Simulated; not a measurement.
# InKRb2F6, PBE: a self-consistent calculation at fixed positions

Program: an electronic-structure code (development build), plane waves with its own PAW datasets. The cell matches entry 1529483 of the Crystallography Open Database, at 1.034 times its volume per atom.

## Input

Lengths are in Å, energies in eV and positions fractional. Keys for the starting density, mixing and convergence are left out.

```yaml
crystal:
  lattice:
    - [0.0, 6.492246, 0.0]
    - [6.492246, 0.0, 0.0]
    - [3.246123, 3.246123, -4.600803]
  atoms:
    - { symbol: In, position: [0.0, 0.0, 0.0] }
    - { symbol: K, position: [0.5, 0.5, 0.0] }
    - { symbol: Rb, position: [0.75, 0.25, 0.5] }
    - { symbol: Rb, position: [0.25, 0.75, 0.5] }
    - { symbol: F, position: [0.261, 0.807, 0.0] }
    - { symbol: F, position: [0.807, 0.739, 0.0] }
    - { symbol: F, position: [0.739, 0.193, 0.0] }
    - { symbol: F, position: [0.193, 0.261, 0.0] }
    - { symbol: F, position: [0.214, 0.214, 0.572] }
    - { symbol: F, position: [0.786, 0.786, 0.428] }
kpoints:
  mp_grid: { grid: [4, 4, 4], shift: [0.0, 0.0, 0.5] }
magnetization:
  spin_polarized: false
scf:
  occupations: { method: fermi_dirac }
  lower_state_search: "off"
hamiltonian:
  pseudopotentials: { kind: paw }
  xc: pbe
basis:
  ecutwfc: 420
```

## Result

- Free energy: -18530.9192 eV per cell, -1853.0919 eV per atom (its zero depends on the PAW datasets)
- Energy extrapolated to zero smearing: -18530.9192 eV per cell
- Valence electrons: 82
- k-points at the start of the run: 12
- Spin: not polarised

Electrons near each atom are the smooth valence density's integral over a sphere (radii in Å: In 1.40, K 1.40, Rb 1.40, F 0.96). The spheres may overlap, only waves up to 11 Å⁻¹ are summed, and the values aren't ionic charges.

| Atom | Electrons |
|---|---|
| In 1 | 11.88 |
| K 2 | 7.90 |
| Rb 3 | 7.44 |
| Rb 4 | 7.44 |
| F 5 | 6.70 |
| F 6 | 6.70 |
| F 7 | 6.70 |
| F 8 | 6.70 |
| F 9 | 6.73 |
| F 10 | 6.73 |

Long-wave Fourier components of the smooth valence density, as its integral over the cell times exp(-iG·r), in electrons:

| h k l | d, Å | Re | Im |
|---|---|---|---|
| 0 1 0 | 5.305 | 9.88 | 0.00 |
| 0 1 1 | 5.305 | 9.88 | 0.00 |
| 1 0 0 | 5.305 | 9.88 | 0.00 |
| 1 0 1 | 5.305 | 9.88 | 0.00 |
| 0 0 1 | 4.601 | 18.5 | 0.00 |
| 1 1 1 | 4.591 | 16.4 | 0.00 |
| 1 -1 0 | 4.591 | 16.4 | 0.00 |
| 1 1 0 | 3.250 | 11.6 | 0.00 |
| 1 1 2 | 3.250 | 11.6 | 0.00 |
| 1 -1 1 | 3.250 | 11.6 | 0.00 |
| 1 -1 -1 | 3.250 | 11.6 | 0.00 |
| 0 2 1 | 3.246 | 14.0 | 0.00 |
| 2 0 1 | 3.246 | 14.0 | 0.00 |
| 0 1 2 | 2.773 | -1.37 | 0.00 |

This state isn't known to be the ground state.
